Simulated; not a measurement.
# Hg4In4, HSE06: a self-consistent calculation at fixed positions

Program: an electronic-structure code (development build), plane waves with its own PAW datasets. The cell is strained, with displaced atoms. It was generated, and needn't be a real material.

## Input

Lengths are in Å, energies in eV and positions fractional. Keys for the starting density, mixing and convergence are left out.

```yaml
crystal:
  lattice:
    - [3.587562, 1.980926, -4.394361]
    - [-3.636667, 6.249106, 0.104878]
    - [1.694156, 1.043583, 4.337752]
  atoms:
    - { symbol: Hg, position: [0.988957, 0.967663, 0.044588] }
    - { symbol: Hg, position: [0.001498, 0.543994, 0.968313] }
    - { symbol: Hg, position: [0.595551, 0.76173, 0.508501] }
    - { symbol: Hg, position: [0.523789, 0.272318, 0.45035] }
    - { symbol: In, position: [0.032974, 0.289193, 0.52825] }
    - { symbol: In, position: [0.065495, 0.712616, 0.501368] }
    - { symbol: In, position: [0.505413, 0.559322, 0.965335] }
    - { symbol: In, position: [0.543972, 0.952696, 0.888323] }
kpoints:
  mp_grid: { grid: [2, 2, 3], shift: [0, 0, 0] }
magnetization:
  spin_polarized: false
scf:
  occupations: { method: fermi_dirac, width: 0.0594 }
hamiltonian:
  pseudopotentials: { kind: paw }
  xc: hse06
basis:
  ecutwfc: 420
```

## Result

The hybrid ran on the mesh above. Its free energy and density were then corrected to a 3×3×4 mesh, by adding the change that a PBE run showed between the two meshes.

- Free energy: -77671.0105 eV per cell, -9708.8763 eV per atom (its zero depends on the PAW datasets)
- Valence electrons: 132
- k-points at the start of the run: 8
- Spin: not polarised

Electrons near each atom are the smooth valence density's integral over a sphere (radii in Å: Hg 1.40, In 1.40). The spheres may overlap, only waves up to 11 Å⁻¹ are summed, and the values aren't ionic charges.

| Atom | Electrons |
|---|---|
| Hg 1 | 18.70 |
| Hg 2 | 18.75 |
| Hg 3 | 18.84 |
| Hg 4 | 18.56 |
| In 5 | 11.37 |
| In 6 | 11.61 |
| In 7 | 11.51 |
| In 8 | 11.70 |

Long-wave Fourier components of the smooth valence density, as its integral over the cell times exp(-iG·r), in electrons:

| h k l | d, Å | Re | Im |
|---|---|---|---|
| 0 1 0 | 7.228 | -6.11 | 16.4 |
| 1 0 0 | 5.555 | 2.42 | 10.1 |
| 1 -1 0 | 4.444 | 2.95 | 2.08 |
| 0 0 1 | 4.412 | -2.54 | 4.95 |
| 1 1 0 | 4.366 | -8.59 | 8.30 |
| 1 0 -1 | 4.355 | 24.3 | 1.53 |
| 0 1 1 | 3.791 | -2.69 | 8.30 |
| 1 -1 -1 | 3.779 | 11.4 | 10.2 |
| 0 1 -1 | 3.741 | 9.58 | 13.7 |
| 1 1 -1 | 3.683 | 0.94 | 14.3 |
| 0 2 0 | 3.614 | -4.41 | 3.35 |
| 1 -2 0 | 3.055 | 23.9 | 3.12 |
| 1 2 0 | 3.004 | 16.4 | -7.31 |
| 1 0 1 | 2.951 | 18.4 | -4.36 |

This state isn't known to be the ground state.
